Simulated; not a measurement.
# CuAl2S4, LDA +U: a self-consistent calculation at fixed positions

Program: an electronic-structure code (development build), plane waves with its own PAW datasets. The cell is a crystal's, with a point defect. It was generated, and needn't be a real material.

## Input

Lengths are in Å, energies in eV and positions fractional. Keys for the starting density, mixing and convergence are left out.

```yaml
crystal:
  lattice:
    - [-0.099914, 5.340108, -0.06136]
    - [5.42288, -0.099914, 0.246361]
    - [2.420277, 2.680173, -5.25056]
  atoms:
    - { symbol: Cu, position: [0.987697, 0.997623, 0.996317] }
    - { symbol: Al, position: [0.492718, 0.508688, 0.983882] }
    - { symbol: Al, position: [0.242093, 0.744106, 0.479283] }
    - { symbol: S, position: [0.38457, 0.372961, 0.759048] }
    - { symbol: S, position: [0.613221, 0.138957, 0.232423] }
    - { symbol: S, position: [0.876729, 0.842463, 0.761888] }
    - { symbol: S, position: [0.152072, 0.641674, 0.232573] }
kpoints:
  mp_grid: { grid: [4, 4, 4], shift: [0.0, 0.0, 0.0] }
magnetization:
  spin_polarized: true
scf:
  occupations: { method: cold, width: 0.1545 }
hamiltonian:
  pseudopotentials: { kind: paw }
  xc: lda
  hubbard:
    projectors: all-electron-ortho-atomic
    sites: [{ species: Cu, l: d, u_eff: 4.55 }]
    double_counting: amf
total_charge: -1
basis:
  ecutwfc: 420
```

## Result

- Free energy: -11059.6477 eV per cell, -1579.9497 eV per atom (its zero depends on the PAW datasets)
- Energy extrapolated to zero smearing: -11059.6477 eV per cell
- Valence electrons: 50
- k-points at the start of the run: 36
- Spin: collinear, with every site's spin moment under 0.01 μB

Electrons near each atom are the smooth valence density's integral over a sphere (radii in Å: Cu 1.40, Al 1.40, S 1.32). The spheres may overlap, only waves up to 11 Å⁻¹ are summed, and the values aren't ionic charges.

| Atom | Electrons |
|---|---|
| Cu 1 | 18.77 |
| Al 2 | 2.79 |
| Al 3 | 2.53 |
| S 4 | 5.48 |
| S 5 | 5.41 |
| S 6 | 5.55 |
| S 7 | 5.62 |

Eigenvalues of the Hubbard occupation matrices (spin up; spin down):

- Cu 1 3d: 0.97 0.98 0.98 0.99 0.99; 0.97 0.98 0.98 0.99 0.99

Long-wave Fourier components of the smooth valence density, as its integral over the cell times exp(-iG·r), in electrons:

| h k l | d, Å | Re | Im |
|---|---|---|---|
| 0 0 1 | 5.326 | 18.9 | 0.39 |
| 0 1 0 | 5.004 | 14.8 | 2.38 |
| 1 0 1 | 4.810 | 14.2 | 3.48 |
| 1 0 0 | 4.733 | 14.5 | -0.69 |
| 0 1 1 | 4.653 | 15.1 | -1.40 |
| 1 -1 0 | 3.866 | 15.8 | -0.35 |
| 1 1 1 | 3.731 | 15.6 | 1.42 |
| 1 -1 1 | 3.253 | 16.6 | 13.5 |
| 1 1 0 | 3.127 | 16.3 | 12.7 |
| 0 1 -1 | 3.098 | 14.5 | 0.08 |
| 1 -1 -1 | 3.018 | 14.8 | -10.2 |
| 1 1 2 | 2.989 | 15.3 | -8.16 |
| 1 0 2 | 2.984 | 14.6 | 1.91 |
| 1 0 -1 | 2.929 | 14.6 | 0.71 |

This state isn't known to be the ground state.
